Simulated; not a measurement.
# Na2H4P2, RPBE: a self-consistent calculation at fixed positions

Program: an electronic-structure code (development build), plane waves with its own PAW datasets. The cell is a known structure type with other elements put in, at an estimated volume. It was generated, and needn't be a real material.

## Input

Lengths are in Å, energies in eV and positions fractional. Keys for the starting density, mixing and convergence are left out.

```yaml
crystal:
  lattice:
    - [-2.440996, 2.440996, 3.424788]
    - [2.440996, -2.440996, 3.424788]
    - [2.440996, 2.440996, -3.424788]
  atoms:
    - { symbol: Na, position: [0.5, 0.5, 0.0] }
    - { symbol: Na, position: [0.25, 0.75, 0.5] }
    - { symbol: H, position: [0.375, 0.2489, 0.3739] }
    - { symbol: H, position: [0.7511, 0.125, 0.1261] }
    - { symbol: H, position: [0.875, 0.0011, 0.6261] }
    - { symbol: H, position: [0.9989, 0.625, 0.8739] }
    - { symbol: P, position: [0.0, 0.0, 0.0] }
    - { symbol: P, position: [0.75, 0.25, 0.5] }
kpoints:
  mp_grid: { grid: [5, 5, 5], shift: [0.0, 0.0, 0.0] }
magnetization:
  spin_polarized: false
scf:
  occupations: { method: cold, width: 0.1002 }
  lower_state_search: "off"
hamiltonian:
  pseudopotentials: { kind: paw }
  xc: rpbe
basis:
  ecutwfc: 420
```

## Result

- Free energy: -4555.9709 eV per cell, -569.4964 eV per atom (its zero depends on the PAW datasets)
- Energy extrapolated to zero smearing: -4555.9709 eV per cell
- Valence electrons: 32
- k-points at the start of the run: 18
- Spin: not polarised

Electrons near each atom are the smooth valence density's integral over a sphere (radii in Å: Na 1.40, H 0.66, P 1.39). The spheres may overlap, only waves up to 11 Å⁻¹ are summed, and the values aren't ionic charges.

| Atom | Electrons |
|---|---|
| Na 1 | 8.36 |
| Na 2 | 8.36 |
| H 3 | 0.72 |
| H 4 | 0.72 |
| H 5 | 0.72 |
| H 6 | 0.72 |
| P 7 | 5.05 |
| P 8 | 5.05 |

Long-wave Fourier components of the smooth valence density, as its integral over the cell times exp(-iG·r), in electrons:

| h k l | d, Å | Re | Im |
|---|---|---|---|
| 0 1 0 | 3.975 | -3.66 | 3.66 |
| 0 1 -1 | 3.975 | -3.66 | -3.66 |
| 1 0 0 | 3.975 | -3.66 | -3.66 |
| 1 0 -1 | 3.975 | -3.66 | 3.66 |
| 1 -1 1 | 2.441 | 13.0 | 0.00 |
| 1 -1 -1 | 2.441 | 13.0 | 0.00 |
| 0 2 -1 | 2.431 | 14.0 | -1.53 |
| 1 1 0 | 2.431 | 14.0 | 1.53 |
| 1 1 -2 | 2.431 | 14.0 | 1.53 |
| 2 0 -1 | 2.431 | 14.0 | -1.53 |
| 1 -2 0 | 2.080 | -4.82 | 6.12 |
| 1 -2 1 | 2.080 | -6.12 | -4.82 |
| 0 1 1 | 2.080 | -6.12 | -4.82 |
| 0 1 -2 | 2.080 | -4.82 | 6.12 |

This state isn't known to be the ground state.
